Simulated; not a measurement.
# Cu2Sr2Si2, a composed functional: a self-consistent calculation at fixed positions

Program: an electronic-structure code (development build), plane waves with its own PAW datasets. The cell is a known structure type with other elements put in, then strained and with its atoms displaced. It was generated, and needn't be a real material.

## Input

Lengths are in Å, energies in eV and positions fractional. Keys for the starting density, mixing and convergence are left out.

```yaml
crystal:
  lattice:
    - [4.288391, 0.014468, 0.006052]
    - [-2.131666, 3.657632, -0.014065]
    - [0.01087, -0.022892, 7.653904]
  atoms:
    - { symbol: Cu, position: [0.342381, 0.670823, 0.239039] }
    - { symbol: Cu, position: [0.677225, 0.314659, 0.771903] }
    - { symbol: Sr, position: [0.010442, 0.017742, 0.024266] }
    - { symbol: Sr, position: [0.006567, 0.022027, 0.528892] }
    - { symbol: Si, position: [0.329094, 0.651636, 0.726338] }
    - { symbol: Si, position: [0.646477, 0.291852, 0.263071] }
kpoints:
  mp_grid: { grid: [5, 5, 3], shift: [0.5, 0.0, 0.0] }
magnetization:
  spin_polarized: false
scf:
  occupations: { method: fermi_dirac }
  lower_state_search: "off"
hamiltonian:
  pseudopotentials: { kind: paw }
  xc: { exchange: rpbe, correlation: pbe }
basis:
  ecutwfc: 420
```

## Result

- Free energy: -21640.8546 eV per cell, -3606.8091 eV per atom (its zero depends on the PAW datasets)
- Energy extrapolated to zero smearing: -21640.7725 eV per cell
- Valence electrons: 66
- k-points at the start of the run: 38
- Spin: not polarised

Electrons near each atom are the smooth valence density's integral over a sphere (radii in Å: Cu 1.40, Sr 1.40, Si 1.40). The spheres may overlap, only waves up to 11 Å⁻¹ are summed, and the values aren't ionic charges.

| Atom | Electrons |
|---|---|
| Cu 1 | 18.65 |
| Cu 2 | 18.61 |
| Sr 3 | 8.17 |
| Sr 4 | 8.22 |
| Si 5 | 3.38 |
| Si 6 | 3.37 |

Long-wave Fourier components of the smooth valence density, as its integral over the cell times exp(-iG·r), in electrons:

| h k l | d, Å | Re | Im |
|---|---|---|---|
| 0 0 1 | 7.654 | 2.99 | 0.10 |
| 0 0 2 | 3.827 | -23.6 | -2.06 |
| 1 0 0 | 3.712 | -6.01 | 0.18 |
| 1 -1 0 | 3.690 | -8.08 | 2.95 |
| 0 1 0 | 3.665 | -3.78 | -2.33 |
| 1 0 -1 | 3.341 | 22.6 | -1.05 |
| 1 0 1 | 3.339 | -25.2 | 3.01 |
| 1 -1 1 | 3.331 | 20.7 | -3.25 |
| 1 -1 -1 | 3.317 | -24.0 | 1.18 |
| 0 1 -1 | 3.313 | -25.8 | -1.90 |
| 0 1 1 | 3.298 | 23.6 | 0.03 |
| 1 0 -2 | 2.665 | 26.8 | 2.29 |
| 1 0 2 | 2.664 | 16.2 | -3.99 |
| 1 -1 2 | 2.664 | 28.2 | -5.54 |

This state isn't known to be the ground state.
